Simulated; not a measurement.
# C2NFH3, HSE06: a self-consistent calculation at fixed positions

Program: an electronic-structure code (development build), plane waves with its own PAW datasets. The system is an isolated atom, molecule or cluster in a periodic box.

## Input

Lengths are in Å, energies in eV and positions fractional. Keys for the starting density, mixing and convergence are left out.

```yaml
crystal:
  lattice:
    - [10.725256, 0.0, 0.0]
    - [0.0, 12.528555, 0.0]
    - [0.0, 0.0, 12.146555]
  atoms:
    - { symbol: C, position: [0.560306423, 0.40788247, 0.478447136], spin: 1.0 }
    - { symbol: "N", position: [0.509924125, 0.516520032, 0.462206366], spin: 0.0 }
    - { symbol: C, position: [0.452869067, 0.562836487, 0.541498998], spin: 0.0 }
    - { symbol: F, position: [0.581002215, 0.360533289, 0.382201544], spin: 0.0 }
    - { symbol: H, position: [0.491417219, 0.359798471, 0.522949292], spin: 0.0 }
    - { symbol: H, position: [0.440168919, 0.51923138, 0.617798456], spin: 0.0 }
    - { symbol: H, position: [0.418997785, 0.640201529, 0.531320607], spin: 0.0 }
kpoints:
  mp_grid: { grid: [1, 1, 1], shift: [0, 0, 0] }
magnetization:
  spin_polarized: true
scf:
  occupations: { method: fermi_dirac, width: 0.023 }
hamiltonian:
  pseudopotentials: { kind: paw }
  xc: hse06
basis:
  ecutwfc: 420
```

## Result

- Free energy: -1738.4327 eV per cell, -248.3475 eV per atom (its zero depends on the PAW datasets)
- Valence electrons: 23
- k-points at the start of the run: 1
- Spin: collinear
- Total spin moment of the cell: about 1.0 μB

Electrons near each atom are the smooth valence density's integral over a sphere (radii in Å: C 1.06, N 1.02, F 0.96, H 0.66). The spheres may overlap, only waves up to 11 Å⁻¹ are summed, and the values aren't ionic charges. The spin moments are the program's own, from other spheres that don't overlap.

| Atom | Electrons | Spin moment, μB |
|---|---|---|
| C 1 | 4.69 | 0.17 |
| N 2 | 5.37 | -0.05 |
| C 3 | 4.80 | 0.05 |
| F 4 | 6.87 | 0.08 |
| H 5 | 0.87 | 0.01 |
| H 6 | 0.89 | 0.00 |
| H 7 | 0.93 | 0.00 |

Long-wave Fourier components of the smooth valence density, as its integral over the cell times exp(-iG·r), in electrons:

| h k l | d, Å | Re | Im |
|---|---|---|---|
| 0 1 0 | 12.529 | -18.3 | -5.30 |
| 0 0 1 | 12.147 | -19.9 | -4.54 |
| 1 0 0 | 10.725 | -20.7 | 3.20 |
| 0 1 1 | 8.721 | 11.9 | 6.79 |
| 0 1 -1 | 8.721 | 20.2 | 1.01 |
| 1 1 0 | 8.148 | 20.6 | 2.56 |
| 1 -1 0 | 8.148 | 12.6 | -6.47 |
| 1 0 1 | 8.040 | 21.1 | 1.56 |
| 1 0 -1 | 8.040 | 14.9 | -6.29 |
| 1 1 1 | 6.766 | -16.4 | -5.97 |
| 1 1 -1 | 6.766 | -19.3 | 2.24 |
| 1 -1 1 | 6.766 | -17.1 | 3.85 |
| 1 -1 -1 | 6.766 | -5.72 | 5.72 |
| 0 2 0 | 6.264 | 7.71 | 5.93 |

This state isn't known to be the ground state.
